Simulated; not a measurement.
# BaCe2NiO5, a composed functional: a self-consistent calculation at fixed positions

Program: an electronic-structure code (development build), plane waves with its own PAW datasets. The cell is a known structure type with other elements put in, then strained and with its atoms displaced. It was generated, and needn't be a real material.

## Input

Lengths are in Å, energies in eV and positions fractional. Keys for the starting density, mixing and convergence are left out.

```yaml
crystal:
  lattice:
    - [0.003613, 5.945559, -0.110262]
    - [3.901374, 0.002359, 0.022892]
    - [1.918034, 3.082317, -5.898722]
  atoms:
    - { symbol: Ba, position: [0.50341, 0.998146, 3.7e-05] }
    - { symbol: Ce, position: [0.208485, 0.198745, 0.595165] }
    - { symbol: Ce, position: [0.793295, 0.791951, 0.40016] }
    - { symbol: Ni, position: [0.000323, 0.492219, 0.004076] }
    - { symbol: O, position: [0.388252, 0.647787, 0.704639] }
    - { symbol: O, position: [0.909956, 0.644488, 0.704899] }
    - { symbol: O, position: [0.615013, 0.348821, 0.295649] }
    - { symbol: O, position: [0.091964, 0.358245, 0.290907] }
    - { symbol: O, position: [0.005906, 0.00834, 0.998921] }
kpoints:
  mp_grid: { grid: [4, 5, 3], shift: [0.0, 0.5, 0.0] }
magnetization:
  spin_polarized: false
scf:
  occupations: { method: fermi_dirac }
  lower_state_search: "off"
hamiltonian:
  pseudopotentials: { kind: paw }
  xc: { exchange: { rpbe: 0.86, slater: 0.14 }, correlation: pbe }
basis:
  ecutwfc: 420
```

## Result

- Free energy: -27696.3652 eV per cell, -3077.3739 eV per atom (its zero depends on the PAW datasets)
- Energy extrapolated to zero smearing: -27696.1500 eV per cell
- Valence electrons: 82
- k-points at the start of the run: 31
- Spin: not polarised

Electrons near each atom are the smooth valence density's integral over a sphere (radii in Å: Ba 1.40, Ce 1.40, Ni 1.38, O 0.95). The spheres may overlap, only waves up to 11 Å⁻¹ are summed, and the values aren't ionic charges.

| Atom | Electrons |
|---|---|
| Ba 1 | 7.36 |
| Ce 2 | 9.43 |
| Ce 3 | 9.44 |
| Ni 4 | 17.87 |
| O 5 | 5.63 |
| O 6 | 5.60 |
| O 7 | 5.64 |
| O 8 | 5.61 |
| O 9 | 5.72 |

Long-wave Fourier components of the smooth valence density, as its integral over the cell times exp(-iG·r), in electrons:

| h k l | d, Å | Re | Im |
|---|---|---|---|
| 0 0 1 | 5.852 | 8.40 | -0.63 |
| 1 0 1 | 5.380 | 21.9 | -0.59 |
| 1 0 0 | 5.221 | 20.5 | -0.09 |
| 0 1 0 | 3.714 | -13.7 | -0.82 |
| 0 1 1 | 3.688 | -13.3 | -0.44 |
| 1 0 2 | 3.318 | 4.48 | -1.11 |
| 1 1 1 | 3.264 | -3.81 | -0.25 |
| 1 -1 0 | 3.259 | -4.39 | 0.56 |
| 1 0 -1 | 3.207 | 5.84 | 0.36 |
| 2 0 1 | 2.971 | 12.5 | -0.63 |
| 0 0 2 | 2.926 | 9.04 | -0.73 |
| 1 -1 1 | 2.884 | -18.6 | 1.67 |
| 1 1 2 | 2.863 | -18.5 | -0.49 |
| 1 1 0 | 2.838 | -18.9 | -1.02 |

This state isn't known to be the ground state.
